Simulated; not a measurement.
# CsH, a composed functional: a self-consistent calculation at fixed positions

Program: an electronic-structure code (development build), plane waves with its own PAW datasets. The system is an isolated atom, molecule or cluster in a periodic box.

## Input

Lengths are in Å, energies in eV and positions fractional. Keys for the starting density, mixing and convergence are left out.

```yaml
crystal:
  lattice:
    - [10.914383, 0.0, 0.0]
    - [0.0, 10.914383, 0.0]
    - [0.0, 0.0, 10.914383]
  atoms:
    - { symbol: Cs, position: [0.5, 0.5, 0.381885517], spin: 2.0 }
    - { symbol: H, position: [0.5, 0.5, 0.618114483], spin: 0.0 }
kpoints:
  mp_grid: { grid: [1, 1, 1], shift: [0.0, 0.0, 0.0] }
magnetization:
  spin_polarized: true
scf:
  occupations: { method: fermi_dirac }
hamiltonian:
  pseudopotentials: { kind: paw }
  xc: { exchange: r2scan, correlation: pbe }
basis:
  ecutwfc: 500
```

## Result

- Free energy: -5700.4811 eV per cell, -2850.2406 eV per atom (its zero depends on the PAW datasets)
- Energy extrapolated to zero smearing: -5700.4811 eV per cell
- Valence electrons: 10
- k-points at the start of the run: 1
- Spin: collinear, with every site's spin moment under 0.01 μB

Electrons near each atom are the smooth valence density's integral over a sphere (radii in Å: Cs 1.40, H 0.66). The spheres may overlap, only waves up to 11 Å⁻¹ are summed, and the values aren't ionic charges.

| Atom | Electrons |
|---|---|
| Cs 1 | 6.69 |
| H 2 | 0.58 |

Long-wave Fourier components of the smooth valence density, as its integral over the cell times exp(-iG·r), in electrons:

| h k l | d, Å | Re | Im |
|---|---|---|---|
| 0 0 1 | 10.914 | -6.77 | -4.05 |
| 0 1 0 | 10.914 | -9.28 | 0.00 |
| 1 0 0 | 10.914 | -9.28 | 0.00 |
| 0 1 1 | 7.718 | 6.29 | 3.78 |
| 0 1 -1 | 7.718 | 6.29 | -3.78 |
| 1 0 1 | 7.718 | 6.29 | 3.78 |
| 1 0 -1 | 7.718 | 6.29 | -3.78 |
| 1 1 0 | 7.718 | 8.62 | 0.00 |
| 1 -1 0 | 7.718 | 8.62 | 0.00 |
| 1 1 1 | 6.301 | -5.85 | -3.53 |
| 1 1 -1 | 6.301 | -5.85 | 3.53 |
| 1 -1 1 | 6.301 | -5.85 | -3.53 |
| 1 -1 -1 | 6.301 | -5.85 | 3.53 |
| 0 0 2 | 5.457 | 0.52 | 4.64 |

This state isn't known to be the ground state.
